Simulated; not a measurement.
# Ag2I4S8, r2SCAN: a self-consistent calculation at fixed positions

Program: an electronic-structure code (development build), plane waves with its own PAW datasets. The cell is a known structure type with other elements put in, at an estimated volume. It was generated, and needn't be a real material.

## Input

Lengths are in Å, energies in eV and positions fractional. Keys for the starting density, mixing and convergence are left out.

```yaml
crystal:
  lattice:
    - [0.0, 5.71329, 5.71329]
    - [5.71329, 0.0, 5.71329]
    - [5.71329, 5.71329, 0.0]
  atoms:
    - { symbol: Ag, position: [0.0, 0.0, 0.0] }
    - { symbol: Ag, position: [0.25, 0.25, 0.25] }
    - { symbol: I, position: [0.625, 0.625, 0.625] }
    - { symbol: I, position: [0.125, 0.625, 0.625] }
    - { symbol: I, position: [0.625, 0.625, 0.125] }
    - { symbol: I, position: [0.625, 0.125, 0.625] }
    - { symbol: S, position: [0.386, 0.386, 0.386] }
    - { symbol: S, position: [0.408, 0.864, 0.864] }
    - { symbol: S, position: [0.386, 0.386, 0.842] }
    - { symbol: S, position: [0.864, 0.408, 0.864] }
    - { symbol: S, position: [0.842, 0.386, 0.386] }
    - { symbol: S, position: [0.864, 0.864, 0.864] }
    - { symbol: S, position: [0.386, 0.842, 0.386] }
    - { symbol: S, position: [0.864, 0.864, 0.408] }
kpoints:
  mp_grid: { grid: [3, 3, 3], shift: [0.0, 0.0, 0.0] }
magnetization:
  spin_polarized: false
scf:
  occupations: { method: fermi_dirac }
  lower_state_search: "off"
hamiltonian:
  pseudopotentials: { kind: paw }
  xc: r2scan
basis:
  ecutwfc: 500
```

## Result

- Free energy: -52555.5036 eV per cell, -3753.9645 eV per atom (its zero depends on the PAW datasets)
- Energy extrapolated to zero smearing: -52555.3462 eV per cell
- Valence electrons: 154
- k-points at the start of the run: 4
- Spin: not polarised

Electrons near each atom are the smooth valence density's integral over a sphere (radii in Å: Ag 1.40, I 1.40, S 1.32). The spheres may overlap, only waves up to 11 Å⁻¹ are summed, and the values aren't ionic charges.

| Atom | Electrons |
|---|---|
| Ag 1 | 17.86 |
| Ag 2 | 17.86 |
| I 3 | 14.88 |
| I 4 | 14.88 |
| I 5 | 14.88 |
| I 6 | 14.88 |
| S 7 | 5.17 |
| S 8 | 5.17 |
| S 9 | 5.17 |
| S 10 | 5.17 |
| S 11 | 5.17 |
| S 12 | 5.17 |
| S 13 | 5.17 |
| S 14 | 5.17 |

Long-wave Fourier components of the smooth valence density, as its integral over the cell times exp(-iG·r), in electrons:

| h k l | d, Å | Re | Im |
|---|---|---|---|
| 0 0 1 | 6.597 | -6.64 | 6.64 |
| 0 1 0 | 6.597 | -6.64 | 6.64 |
| 1 0 0 | 6.597 | -6.64 | 6.64 |
| 1 1 1 | 6.597 | -6.64 | -6.64 |
| 0 1 -1 | 4.040 | 30.4 | 0.00 |
| 1 0 -1 | 4.040 | 30.4 | 0.00 |
| 1 1 2 | 4.040 | 30.4 | 0.00 |
| 1 2 1 | 4.040 | 30.4 | 0.00 |
| 1 -1 0 | 4.040 | 30.4 | 0.00 |
| 2 1 1 | 4.040 | 30.4 | 0.00 |
| 0 1 2 | 3.445 | 28.8 | 28.8 |
| 0 2 1 | 3.445 | 28.8 | 28.8 |
| 1 0 2 | 3.445 | 28.8 | 28.8 |
| 1 1 -1 | 3.445 | 28.8 | -28.8 |

This state isn't known to be the ground state.
